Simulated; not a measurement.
# Ca4Sn4B8O24, a composed functional: a self-consistent calculation at fixed positions

Program: an electronic-structure code (development build), plane waves with its own PAW datasets. The cell is a slab in vacuum. It was generated, and needn't be a real material.

## Input

Lengths are in Å, energies in eV and positions fractional. Keys for the starting density, mixing and convergence are left out.

```yaml
crystal:
  lattice:
    - [9.340706, 0.0, 0.0]
    - [1.252881, 4.674091, 0.0]
    - [0.0, 0.0, 26.56131377]
  atoms:
    - { symbol: Ca, position: [0.254505, 0.200399, 0.37127185] }
    - { symbol: Ca, position: [0.633429, 0.526762, 0.46697408] }
    - { symbol: Ca, position: [0.012405, 0.813598, 0.56412904] }
    - { symbol: Ca, position: [0.386262, 0.115728, 0.65715335] }
    - { symbol: Sn, position: [0.556565, 0.537235, 0.32001429] }
    - { symbol: Sn, position: [0.94405, 0.847631, 0.42030996] }
    - { symbol: Sn, position: [0.332069, 0.153281, 0.51480502] }
    - { symbol: Sn, position: [0.713823, 0.452224, 0.61645382] }
    - { symbol: B, position: [0.899309, 0.376321, 0.35154756] }
    - { symbol: B, position: [0.279897, 0.660412, 0.44691752] }
    - { symbol: B, position: [0.655306, 0.988489, 0.54312289] }
    - { symbol: B, position: [0.033676, 0.293762, 0.64178552] }
    - { symbol: B, position: [0.607935, 0.995507, 0.39102532] }
    - { symbol: B, position: [0.983006, 0.343195, 0.48509968] }
    - { symbol: B, position: [0.374724, 0.625337, 0.58215504] }
    - { symbol: B, position: [0.75289, 0.929073, 0.67998571] }
    - { symbol: O, position: [0.775403, 0.565607, 0.32006495] }
    - { symbol: O, position: [0.163506, 0.856306, 0.41955955] }
    - { symbol: O, position: [0.54564, 0.155087, 0.51453113] }
    - { symbol: O, position: [0.932239, 0.474597, 0.61179084] }
    - { symbol: O, position: [0.998035, 0.49725, 0.37517669] }
    - { symbol: O, position: [0.379566, 0.783875, 0.47360665] }
    - { symbol: O, position: [0.757697, 0.096004, 0.56512328] }
    - { symbol: O, position: [0.133058, 0.391838, 0.66853647] }
    - { symbol: O, position: [0.90859, 0.098264, 0.35376701] }
    - { symbol: O, position: [0.290347, 0.39346, 0.45297398] }
    - { symbol: O, position: [0.662043, 0.681097, 0.54630481] }
    - { symbol: O, position: [0.063327, 0.997404, 0.64185249] }
    - { symbol: O, position: [0.330494, 0.542391, 0.32209207] }
    - { symbol: O, position: [0.720247, 0.840131, 0.41875248] }
    - { symbol: O, position: [0.116533, 0.1377, 0.51370689] }
    - { symbol: O, position: [0.481026, 0.446781, 0.61048407] }
    - { symbol: O, position: [0.507367, 0.902109, 0.36538281] }
    - { symbol: O, position: [0.884989, 0.218742, 0.46214797] }
    - { symbol: O, position: [0.259573, 0.529233, 0.55758147] }
    - { symbol: O, position: [0.64937, 0.821166, 0.65513653] }
    - { symbol: O, position: [0.592337, 0.310231, 0.38613997] }
    - { symbol: O, position: [0.983968, 0.614373, 0.48560624] }
    - { symbol: O, position: [0.363653, 0.917672, 0.58501671] }
    - { symbol: O, position: [0.734196, 0.212311, 0.67700899] }
kpoints:
  mp_grid: { grid: [2, 4, 1], shift: [0.5, 0.5, 0.0] }
magnetization:
  spin_polarized: false
scf:
  occupations: { method: fermi_dirac, width: 0.0955 }
  lower_state_search: "off"
hamiltonian:
  pseudopotentials: { kind: paw }
  xc: { exchange: { rpw86: 0.24, pbe: 0.76 }, correlation: pbe }
efield:
  axis: 3
  dipole_correction: true
basis:
  ecutwfc: 420
```

## Result

- Free energy: -46357.4990 eV per cell, -1158.9375 eV per atom (its zero depends on the PAW datasets)
- Energy extrapolated to zero smearing: -46357.3922 eV per cell
- Valence electrons: 264
- k-points at the start of the run: 4
- Spin: not polarised

Electrons near each atom are the smooth valence density's integral over a sphere (radii in Å: Ca 1.40, Sn 1.40, B 1.15, O 0.95). The spheres may overlap, only waves up to 11 Å⁻¹ are summed, and the values aren't ionic charges.

| Atom | Electrons |
|---|---|
| Ca 1 | 8.40 |
| Ca 2 | 8.54 |
| Ca 3 | 8.53 |
| Ca 4 | 8.46 |
| Sn 5 | 12.33 |
| Sn 6 | 12.62 |
| Sn 7 | 12.75 |
| Sn 8 | 12.59 |
| B 9 | 5.04 |
| B 10 | 5.35 |
| B 11 | 5.22 |
| B 12 | 5.46 |
| B 13 | 5.24 |
| B 14 | 5.02 |
| B 15 | 5.09 |
| B 16 | 4.27 |
| O 17 | 5.66 |
| O 18 | 5.84 |
| O 19 | 5.93 |
| O 20 | 5.89 |
| O 21 | 5.90 |
| O 22 | 5.88 |
| O 23 | 5.91 |
| O 24 | 5.76 |
| O 25 | 5.88 |
| O 26 | 6.03 |
| O 27 | 5.80 |
| O 28 | 5.73 |
| O 29 | 5.48 |
| O 30 | 5.93 |
| O 31 | 5.77 |
| O 32 | 5.88 |
| O 33 | 5.93 |
| O 34 | 5.91 |
| O 35 | 5.83 |
| O 36 | 5.87 |
| O 37 | 5.80 |
| O 38 | 5.97 |
| O 39 | 5.89 |
| O 40 | 5.90 |

Long-wave Fourier components of the smooth valence density, as its integral over the cell times exp(-iG·r), in electrons:

| h k l | d, Å | Re | Im |
|---|---|---|---|
| 0 0 1 | 26.561 | -203 | -4.49 |
| 0 0 2 | 13.281 | 69.8 | 2.64 |
| 1 0 0 | 9.022 | -10.2 | 11.2 |
| 0 0 3 | 8.854 | 33.0 | 2.73 |
| 1 0 1 | 8.543 | 3.44 | -0.38 |
| 1 0 -1 | 8.543 | 4.52 | -6.72 |
| 1 0 2 | 7.463 | 7.89 | -8.39 |
| 1 0 -2 | 7.463 | 5.22 | -15.3 |
| 0 0 4 | 6.640 | -48.8 | -3.56 |
| 1 0 3 | 6.319 | -8.86 | 4.79 |
| 1 0 -3 | 6.319 | -5.88 | 36.5 |
| 1 0 4 | 5.348 | -4.69 | 3.07 |
| 1 0 -4 | 5.348 | -3.64 | -38.2 |
| 0 0 5 | 5.312 | 5.97 | -1.94 |

This state isn't known to be the ground state.
